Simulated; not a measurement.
# P2As2Hf2, PBE with spin-orbit coupling: a self-consistent calculation at fixed positions

Program: an electronic-structure code (development build), plane waves with its own PAW datasets. The cell is a known structure type with other elements put in, at an estimated volume. It was generated, and needn't be a real material.

## Input

Lengths are in Å, energies in eV and positions fractional. Keys for the starting density, mixing and convergence are left out.

```yaml
crystal:
  lattice:
    - [3.639976, 0.0, 0.0]
    - [0.0, 3.639976, 0.0]
    - [0.0, 0.0, 8.088835]
  atoms:
    - { symbol: P, position: [0.0, 0.5, 0.618] }
    - { symbol: P, position: [0.5, 0.0, 0.382] }
    - { symbol: As, position: [0.0, 0.0, 0.0] }
    - { symbol: As, position: [0.5, 0.5, 0.0] }
    - { symbol: Hf, position: [0.0, 0.5, 0.267] }
    - { symbol: Hf, position: [0.5, 0.0, 0.733] }
kpoints:
  mp_grid: { grid: [5, 5, 3], shift: [0.0, 0.0, 0.0] }
magnetization:
  noncollinear: true
  spin_orbit: true
scf:
  occupations: { method: fermi_dirac }
hamiltonian:
  pseudopotentials: { kind: paw_fr }
  xc: pbe
basis:
  ecutwfc: 420
```

## Result

- Free energy: -42708.4526 eV per cell, -7118.0754 eV per atom (its zero depends on the PAW datasets)
- Energy extrapolated to zero smearing: -42708.4201 eV per cell
- Valence electrons: 92
- k-points at the start of the run: 12
- Spin: spinor wavefunctions, with every site's spin moment under 0.01 μB

Electrons near each atom are the smooth valence density's integral over a sphere (radii in Å: P 1.39, As 1.40, Hf 1.40). The spheres may overlap, only waves up to 11 Å⁻¹ are summed, and the values aren't ionic charges.

| Atom | Electrons |
|---|---|
| P 1 | 4.53 |
| P 2 | 4.53 |
| As 3 | 14.40 |
| As 4 | 14.40 |
| Hf 5 | 23.97 |
| Hf 6 | 23.97 |

Long-wave Fourier components of the smooth valence density, as its integral over the cell times exp(-iG·r), in electrons:

| h k l | d, Å | Re | Im |
|---|---|---|---|
| 0 0 1 | 8.089 | 16.4 | 0.00 |
| 0 0 2 | 4.044 | -15.8 | 0.00 |
| 0 1 1 | 3.319 | 0.00 | 33.7 |
| 0 1 -1 | 3.319 | 0.00 | -33.7 |
| 1 0 1 | 3.319 | 0.00 | -33.7 |
| 1 0 -1 | 3.319 | 0.00 | 33.7 |
| 0 1 2 | 2.706 | 0.00 | -4.03 |
| 0 1 -2 | 2.706 | 0.00 | 4.03 |
| 1 0 2 | 2.706 | 0.00 | 4.03 |
| 1 0 -2 | 2.706 | 0.00 | -4.03 |
| 0 0 3 | 2.696 | 30.4 | 0.00 |
| 1 1 0 | 2.574 | -15.3 | 0.00 |
| 1 -1 0 | 2.574 | -15.3 | 0.00 |
| 1 1 1 | 2.453 | 22.0 | 0.00 |

This state isn't known to be the ground state.
